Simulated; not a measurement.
# H2Be, a composed functional: a self-consistent calculation at fixed positions

Program: an electronic-structure code (development build), plane waves with its own PAW datasets. The cell is disordered. It was generated, and needn't be a real material.

## Input

Lengths are in Å, energies in eV and positions fractional. Keys for the starting density, mixing and convergence are left out.

```yaml
crystal:
  lattice:
    - [2.997303, -0.332541, 0.303099]
    - [-0.339685, 3.469984, 0.1515]
    - [0.434994, 0.715256, 3.224553]
  atoms:
    - { symbol: H, position: [0.788392, 0.687772, 0.888252] }
    - { symbol: H, position: [0.199923, 0.512482, 0.075569] }
    - { symbol: Be, position: [0.494232, 0.001398, 0.368983] }
kpoints:
  mp_grid: { grid: [6, 6, 6], shift: [0.0, 0.0, 0.0] }
magnetization:
  spin_polarized: false
scf:
  occupations: { method: methfessel_paxton, width: 0.0602 }
  lower_state_search: "off"
hamiltonian:
  pseudopotentials: { kind: paw }
  xc: { exchange: { b88: 0.71, slater: 0.29 }, correlation: pbe }
basis:
  ecutwfc: 420
```

## Result

- Free energy: -118.3046 eV per cell, -39.4349 eV per atom (its zero depends on the PAW datasets)
- Energy extrapolated to zero smearing: -118.3046 eV per cell
- Valence electrons: 4
- k-points at the start of the run: 112
- Spin: not polarised

Electrons near each atom are the smooth valence density's integral over a sphere (radii in Å: H 0.66, Be 1.31). The spheres may overlap, only waves up to 11 Å⁻¹ are summed, and the values aren't ionic charges.

| Atom | Electrons |
|---|---|
| H 1 | 0.50 |
| H 2 | 0.50 |
| Be 3 | 1.04 |

Long-wave Fourier components of the smooth valence density, as its integral over the cell times exp(-iG·r), in electrons:

| h k l | d, Å | Re | Im |
|---|---|---|---|
| 0 1 0 | 3.266 | -0.44 | 0.67 |
| 0 0 1 | 3.117 | 0.78 | -0.19 |
| 1 0 0 | 2.863 | 0.13 | 0.00 |
| 0 1 1 | 2.686 | -1.13 | 0.39 |
| 1 -1 0 | 2.505 | 0.12 | 0.20 |
| 1 0 1 | 2.457 | -0.29 | 0.04 |
| 0 1 -1 | 1.981 | -0.18 | 0.17 |
| 1 1 1 | 1.970 | -0.16 | 0.05 |
| 1 -1 1 | 1.957 | 0.34 | 0.34 |
| 1 -1 -1 | 1.948 | -0.19 | -0.09 |
| 1 1 0 | 1.917 | -0.37 | 0.25 |
| 1 0 -1 | 1.876 | 0.43 | -0.03 |
| 0 2 1 | 1.662 | 0.15 | -0.36 |
| 0 2 0 | 1.633 | 0.01 | -0.16 |

This state isn't known to be the ground state.
